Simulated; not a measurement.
# Be2LaAu3, r2SCAN0: a self-consistent calculation at fixed positions

Program: an electronic-structure code (development build), plane waves with its own PAW datasets. The cell is a known structure type with other elements put in, at an estimated volume. It was generated, and needn't be a real material.

## Input

Lengths are in Å, energies in eV and positions fractional. Keys for the starting density, mixing and convergence are left out.

```yaml
crystal:
  lattice:
    - [2.651667, 4.59282, 0.0]
    - [-2.651667, 4.59282, 0.0]
    - [0.0, 0.0, 4.308422]
  atoms:
    - { symbol: Be, position: [0.3333, 0.3334, 0.0] }
    - { symbol: Be, position: [0.6666, 0.6667, 0.0] }
    - { symbol: La, position: [0.0, 0.0, 0.0] }
    - { symbol: Au, position: [0.5, 0.5, 0.5] }
    - { symbol: Au, position: [0.5, 0.0, 0.5] }
    - { symbol: Au, position: [0.0, 0.5, 0.5] }
kpoints:
  mp_grid: { grid: [2, 2, 3], shift: [0, 0, 0] }
magnetization:
  spin_polarized: false
scf:
  occupations: { method: fermi_dirac }
hamiltonian:
  pseudopotentials: { kind: paw }
  xc: r2scan0
basis:
  ecutwfc: 500
```

## Result

The hybrid ran on the mesh above. Its free energy and density were then corrected to a 4×4×4 mesh, by adding the change that an r2SCAN run showed between the two meshes.

- Free energy: -45934.1681 eV per cell, -7655.6947 eV per atom (its zero depends on the PAW datasets)
- Valence electrons: 72
- k-points at the start of the run: 6
- Spin: not polarised

Electrons near each atom are the smooth valence density's integral over a sphere (radii in Å: Be 1.31, La 1.40, Au 1.40). The spheres may overlap, only waves up to 11 Å⁻¹ are summed, and the values aren't ionic charges.

| Atom | Electrons |
|---|---|
| Be 1 | 1.70 |
| Be 2 | 1.70 |
| La 3 | 8.11 |
| Au 4 | 18.11 |
| Au 5 | 18.11 |
| Au 6 | 18.11 |

Long-wave Fourier components of the smooth valence density, as its integral over the cell times exp(-iG·r), in electrons:

| h k l | d, Å | Re | Im |
|---|---|---|---|
| 0 1 0 | 4.593 | -9.76 | 0.00 |
| 1 0 0 | 4.593 | -9.76 | 0.00 |
| 1 1 0 | 4.593 | -9.76 | 0.00 |
| 0 0 1 | 4.308 | -36.1 | 0.00 |
| 0 1 1 | 3.142 | 15.8 | 0.00 |
| 0 1 -1 | 3.142 | 15.8 | 0.00 |
| 1 0 1 | 3.142 | 15.8 | 0.00 |
| 1 0 -1 | 3.142 | 15.8 | 0.00 |
| 1 1 1 | 3.142 | 15.8 | 0.00 |
| 1 1 -1 | 3.142 | 15.8 | 0.00 |
| 1 -1 0 | 2.652 | -6.78 | 0.00 |
| 1 2 0 | 2.652 | -6.78 | 0.00 |
| 2 1 0 | 2.652 | -6.78 | 0.00 |
| 0 2 0 | 2.296 | 28.2 | 0.00 |

This state isn't known to be the ground state.
